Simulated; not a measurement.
# Lu8Pt4, LDA: a self-consistent calculation at fixed positions

Program: an electronic-structure code (development build), plane waves with its own PAW datasets. The cell is a known structure type with other elements put in, at an estimated volume. It was generated, and needn't be a real material.

## Input

Lengths are in Å, energies in eV and positions fractional. Keys for the starting density, mixing and convergence are left out.

```yaml
crystal:
  lattice:
    - [6.899644, 0.0, 0.0]
    - [0.0, 4.621206, 0.0]
    - [0.0, 0.0, 8.501175]
  atoms:
    - { symbol: Lu, position: [0.9883, 0.25, 0.6705] }
    - { symbol: Lu, position: [0.5117, 0.75, 0.1705] }
    - { symbol: Lu, position: [0.4883, 0.25, 0.8295] }
    - { symbol: Lu, position: [0.0117, 0.75, 0.3295] }
    - { symbol: Lu, position: [0.8538, 0.25, 0.081] }
    - { symbol: Lu, position: [0.6462, 0.75, 0.581] }
    - { symbol: Lu, position: [0.3538, 0.25, 0.419] }
    - { symbol: Lu, position: [0.1462, 0.75, 0.919] }
    - { symbol: Pt, position: [0.2576, 0.25, 0.0953] }
    - { symbol: Pt, position: [0.2424, 0.75, 0.5953] }
    - { symbol: Pt, position: [0.7576, 0.25, 0.4047] }
    - { symbol: Pt, position: [0.7424, 0.75, 0.9047] }
kpoints:
  mp_grid: { grid: [3, 4, 2], shift: [0.5, 0.0, 0.5] }
magnetization:
  spin_polarized: false
scf:
  occupations: { method: fermi_dirac }
  lower_state_search: "off"
hamiltonian:
  pseudopotentials: { kind: paw }
  xc: lda
basis:
  ecutwfc: 420
```

## Result

- Free energy: -164935.6479 eV per cell, -13744.6373 eV per atom (its zero depends on the PAW datasets)
- Energy extrapolated to zero smearing: -164935.4790 eV per cell
- Valence electrons: 272
- k-points at the start of the run: 6
- Spin: not polarised

Electrons near each atom are the smooth valence density's integral over a sphere (radii in Å: Lu 1.40, Pt 1.40). The spheres may overlap, only waves up to 11 Å⁻¹ are summed, and the values aren't ionic charges.

| Atom | Electrons |
|---|---|
| Lu 1 | 22.92 |
| Lu 2 | 22.92 |
| Lu 3 | 22.92 |
| Lu 4 | 22.92 |
| Lu 5 | 23.05 |
| Lu 6 | 23.05 |
| Lu 7 | 23.05 |
| Lu 8 | 23.05 |
| Pt 9 | 17.10 |
| Pt 10 | 17.10 |
| Pt 11 | 17.10 |
| Pt 12 | 17.10 |

Long-wave Fourier components of the smooth valence density, as its integral over the cell times exp(-iG·r), in electrons:

| h k l | d, Å | Re | Im |
|---|---|---|---|
| 1 0 1 | 5.357 | 2.18 | 0.00 |
| 1 0 -1 | 5.357 | 2.18 | 0.00 |
| 0 0 2 | 4.251 | 19.2 | 0.00 |
| 0 1 1 | 4.060 | 0.36 | 0.00 |
| 0 1 -1 | 4.060 | -0.36 | 0.00 |
| 1 0 2 | 3.619 | 8.82 | 0.00 |
| 1 0 -2 | 3.619 | -8.82 | 0.00 |
| 1 1 1 | 3.499 | 8.34 | 0.00 |
| 1 1 -1 | 3.499 | 8.34 | 0.00 |
| 1 -1 1 | 3.499 | -8.34 | 0.00 |
| 1 -1 -1 | 3.499 | -8.34 | 0.00 |
| 2 0 0 | 3.450 | 4.92 | 0.00 |
| 2 0 1 | 3.197 | 26.9 | 0.00 |
| 2 0 -1 | 3.197 | -26.9 | 0.00 |

This state isn't known to be the ground state.
